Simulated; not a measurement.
# Li2GeSeO6, r2SCAN: a self-consistent calculation at fixed positions

Program: an electronic-structure code (development build), plane waves with its own PAW datasets. The cell is a known structure type with other elements put in, at an estimated volume. It was generated, and needn't be a real material.

## Input

Lengths are in Å, energies in eV and positions fractional. Keys for the starting density, mixing and convergence are left out.

```yaml
crystal:
  lattice:
    - [2.470948, 4.279805, 0.0]
    - [-2.470948, 4.279805, 0.0]
    - [0.0, -2.853204, 4.726584]
  atoms:
    - { symbol: Li, position: [0.30167, 0.30167, 0.90501] }
    - { symbol: Li, position: [0.03233, 0.03233, 0.09699] }
    - { symbol: Ge, position: [0.50701, 0.50701, 0.52103] }
    - { symbol: Se, position: [0.82695, 0.82695, 0.48085] }
    - { symbol: O, position: [0.873, 0.617, 0.725] }
    - { symbol: O, position: [0.235, 0.873, 0.725] }
    - { symbol: O, position: [0.617, 0.235, 0.725] }
    - { symbol: O, position: [0.103, 0.455, 0.275] }
    - { symbol: O, position: [0.717, 0.103, 0.275] }
    - { symbol: O, position: [0.455, 0.717, 0.275] }
kpoints:
  mp_grid: { grid: [5, 5, 4], shift: [0.0, 0.0, 0.5] }
magnetization:
  spin_polarized: false
scf:
  occupations: { method: fermi_dirac }
  lower_state_search: "off"
hamiltonian:
  pseudopotentials: { kind: paw }
  xc: r2scan
basis:
  ecutwfc: 500
```

## Result

- Free energy: -13602.0277 eV per cell, -1360.2028 eV per atom (its zero depends on the PAW datasets)
- Energy extrapolated to zero smearing: -13602.0277 eV per cell
- Valence electrons: 72
- k-points at the start of the run: 50
- Spin: not polarised

Electrons near each atom are the smooth valence density's integral over a sphere (radii in Å: Li 1.40, Ge 1.40, Se 1.40, O 0.95). The spheres may overlap, only waves up to 11 Å⁻¹ are summed, and the values aren't ionic charges.

| Atom | Electrons |
|---|---|
| Li 1 | 3.14 |
| Li 2 | 3.19 |
| Ge 3 | 14.62 |
| Se 4 | 16.27 |
| O 5 | 5.74 |
| O 6 | 5.74 |
| O 7 | 5.74 |
| O 8 | 5.73 |
| O 9 | 5.73 |
| O 10 | 5.73 |

Long-wave Fourier components of the smooth valence density, as its integral over the cell times exp(-iG·r), in electrons:

| h k l | d, Å | Re | Im |
|---|---|---|---|
| 0 0 1 | 4.727 | -25.5 | -0.04 |
| 0 1 0 | 4.097 | -5.36 | 11.4 |
| 1 0 0 | 4.097 | -5.36 | 11.4 |
| 1 1 -1 | 4.097 | -5.36 | -11.4 |
| 0 1 -1 | 3.664 | 5.67 | -11.5 |
| 1 0 -1 | 3.664 | 5.67 | -11.5 |
| 1 1 0 | 3.664 | 5.67 | 11.5 |
| 0 1 1 | 2.730 | 6.06 | -12.3 |
| 1 0 1 | 2.730 | 6.06 | -12.3 |
| 1 1 -2 | 2.730 | 6.06 | 12.3 |
| 1 2 -1 | 2.471 | 10.0 | 0.08 |
| 2 1 -1 | 2.471 | 10.0 | -0.08 |
| 1 -1 0 | 2.471 | 10.0 | 0.08 |
| 0 1 -2 | 2.364 | -2.20 | 4.99 |

This state isn't known to be the ground state.
